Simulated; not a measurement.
# Hg4Br4S4Cu4, a composed functional: a self-consistent calculation at fixed positions

Program: an electronic-structure code (development build), plane waves with its own PAW datasets. The cell is strained, with displaced atoms. It was generated, and needn't be a real material.

## Input

Lengths are in Å, energies in eV and positions fractional. Keys for the starting density, mixing and convergence are left out.

```yaml
crystal:
  lattice:
    - [10.362181, -0.180325, 0.087934]
    - [-0.165458, 9.527436, 0.112628]
    - [0.036354, 0.050747, 4.033098]
  atoms:
    - { symbol: Hg, position: [0.250633, 0.227767, 0.487078] }
    - { symbol: Hg, position: [0.770552, 0.764381, 0.567225] }
    - { symbol: Br, position: [0.244216, 0.968604, 0.029649] }
    - { symbol: Br, position: [0.762019, 0.990914, 0.014007] }
    - { symbol: Hg, position: [0.490099, 0.477513, 0.549314] }
    - { symbol: Hg, position: [0.015856, 0.479882, 0.485679] }
    - { symbol: S, position: [0.480624, 0.264734, 0.534636] }
    - { symbol: S, position: [0.512914, 0.773414, 0.534217] }
    - { symbol: S, position: [0.986925, 0.76565, 0.513265] }
    - { symbol: S, position: [0.013694, 0.236197, 0.473891] }
    - { symbol: Br, position: [0.236046, 0.573043, 0.967542] }
    - { symbol: Br, position: [0.757917, 0.451849, 0.973515] }
    - { symbol: Cu, position: [0.58567, 0.21994, 0.964603] }
    - { symbol: Cu, position: [0.414855, 0.788736, 0.974057] }
    - { symbol: Cu, position: [0.076651, 0.804774, 0.970393] }
    - { symbol: Cu, position: [0.931971, 0.201784, 0.992368] }
kpoints:
  mp_grid: { grid: [2, 2, 5], shift: [0.0, 0.5, 0.5] }
magnetization:
  spin_polarized: false
scf:
  occupations: { method: fermi_dirac }
  lower_state_search: "off"
hamiltonian:
  pseudopotentials: { kind: paw }
  xc: { exchange: rpw86, correlation: vwn5 }
basis:
  ecutwfc: 420
```

## Result

- Free energy: -97870.4740 eV per cell, -6116.9046 eV per atom (its zero depends on the PAW datasets)
- Energy extrapolated to zero smearing: -97870.4658 eV per cell
- Valence electrons: 208
- k-points at the start of the run: 10
- Spin: not polarised

Electrons near each atom are the smooth valence density's integral over a sphere (radii in Å: Hg 1.40, Br 1.40, S 1.32, Cu 1.40). The spheres may overlap, only waves up to 11 Å⁻¹ are summed, and the values aren't ionic charges.

| Atom | Electrons |
|---|---|
| Hg 1 | 18.57 |
| Hg 2 | 18.62 |
| Br 3 | 6.17 |
| Br 4 | 6.10 |
| Hg 5 | 18.82 |
| Hg 6 | 18.55 |
| S 7 | 6.00 |
| S 8 | 5.42 |
| S 9 | 5.59 |
| S 10 | 5.58 |
| Br 11 | 6.09 |
| Br 12 | 6.06 |
| Cu 13 | 18.42 |
| Cu 14 | 18.66 |
| Cu 15 | 18.74 |
| Cu 16 | 18.58 |

Long-wave Fourier components of the smooth valence density, as its integral over the cell times exp(-iG·r), in electrons:

| h k l | d, Å | Re | Im |
|---|---|---|---|
| 1 0 0 | 10.356 | 5.40 | -4.28 |
| 0 1 0 | 9.521 | -11.4 | -2.72 |
| 1 -1 0 | 7.135 | 4.36 | -1.59 |
| 1 1 0 | 6.890 | 4.48 | 3.14 |
| 2 0 0 | 5.178 | 34.6 | 2.30 |
| 0 2 0 | 4.760 | -57.9 | 13.3 |
| 2 -1 0 | 4.617 | -17.6 | 8.99 |
| 2 1 0 | 4.483 | -31.1 | -5.01 |
| 1 -2 0 | 4.384 | -3.03 | 1.40 |
| 1 2 0 | 4.269 | 5.34 | -3.94 |
| 0 0 1 | 4.032 | 7.62 | 20.0 |
| 1 0 1 | 3.780 | -6.56 | -5.51 |
| 0 1 1 | 3.746 | 32.6 | 3.34 |
| 1 0 -1 | 3.734 | 6.70 | 11.8 |

This state isn't known to be the ground state.
